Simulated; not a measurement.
# SnGa4O8, a composed functional: a self-consistent calculation at fixed positions

Program: an electronic-structure code (development build), plane waves with its own PAW datasets. The cell is a known structure type with other elements put in, at an estimated volume. It was generated, and needn't be a real material.

## Input

Lengths are in Å, energies in eV and positions fractional. Keys for the starting density, mixing and convergence are left out.

```yaml
crystal:
  lattice:
    - [0.0, 3.095582, 0.0]
    - [6.26791, -1.547791, 0.0]
    - [-0.697181, 1.547791, -7.938123]
  atoms:
    - { symbol: Sn, position: [0.0, 0.0, 0.0] }
    - { symbol: Ga, position: [0.7576, 0.1556, 0.6404] }
    - { symbol: Ga, position: [0.2424, 0.8444, 0.3596] }
    - { symbol: Ga, position: [0.4621, 0.6433, 0.7191] }
    - { symbol: Ga, position: [0.5379, 0.3567, 0.2809] }
    - { symbol: O, position: [0.1627, 0.1071, 0.7817] }
    - { symbol: O, position: [0.8373, 0.8929, 0.2183] }
    - { symbol: O, position: [0.6446, 0.8274, 0.5382] }
    - { symbol: O, position: [0.3554, 0.1726, 0.4618] }
    - { symbol: O, position: [0.4403, 0.8068, 0.9262] }
    - { symbol: O, position: [0.5597, 0.1932, 0.0738] }
    - { symbol: O, position: [0.8912, 0.476, 0.6936] }
    - { symbol: O, position: [0.1088, 0.524, 0.3064] }
kpoints:
  mp_grid: { grid: [6, 3, 3], shift: [0.0, 0.5, 0.5] }
magnetization:
  spin_polarized: false
scf:
  occupations: { method: gaussian, width: 0.1465 }
  lower_state_search: "off"
hamiltonian:
  pseudopotentials: { kind: paw }
  xc: { exchange: r2scan, correlation: pbe }
basis:
  ecutwfc: 500
```

## Result

- Free energy: -25751.8538 eV per cell, -1980.9118 eV per atom (its zero depends on the PAW datasets)
- Energy extrapolated to zero smearing: -25751.8538 eV per cell
- Valence electrons: 114
- k-points at the start of the run: 28
- Spin: not polarised

Electrons near each atom are the smooth valence density's integral over a sphere (radii in Å: Sn 1.40, Ga 1.40, O 0.95). The spheres may overlap, only waves up to 11 Å⁻¹ are summed, and the values aren't ionic charges.

| Atom | Electrons |
|---|---|
| Sn 1 | 13.17 |
| Ga 2 | 12.48 |
| Ga 3 | 12.48 |
| Ga 4 | 12.97 |
| Ga 5 | 12.97 |
| O 6 | 5.86 |
| O 7 | 5.86 |
| O 8 | 5.76 |
| O 9 | 5.76 |
| O 10 | 5.87 |
| O 11 | 5.87 |
| O 12 | 5.79 |
| O 13 | 5.79 |

Long-wave Fourier components of the smooth valence density, as its integral over the cell times exp(-iG·r), in electrons:

| h k l | d, Å | Re | Im |
|---|---|---|---|
| 0 0 1 | 7.938 | -10.0 | 0.00 |
| 0 1 0 | 6.244 | 17.3 | 0.00 |
| 0 1 -1 | 5.131 | 11.2 | 0.00 |
| 0 1 1 | 4.711 | 8.07 | 0.00 |
| 0 0 2 | 3.969 | -14.8 | 0.00 |
| 0 1 -2 | 3.491 | 36.1 | 0.00 |
| 0 1 2 | 3.224 | 11.9 | 0.00 |
| 0 2 0 | 3.122 | -3.92 | 0.00 |
| 0 2 -1 | 2.996 | -22.3 | 0.00 |
| 1 0 0 | 2.964 | -10.7 | 0.00 |
| 1 -1 1 | 2.964 | -10.7 | 0.00 |
| 1 0 1 | 2.941 | -0.55 | 0.00 |
| 1 -1 0 | 2.941 | -0.55 | 0.00 |
| 0 2 1 | 2.822 | 39.5 | 0.00 |

This state isn't known to be the ground state.
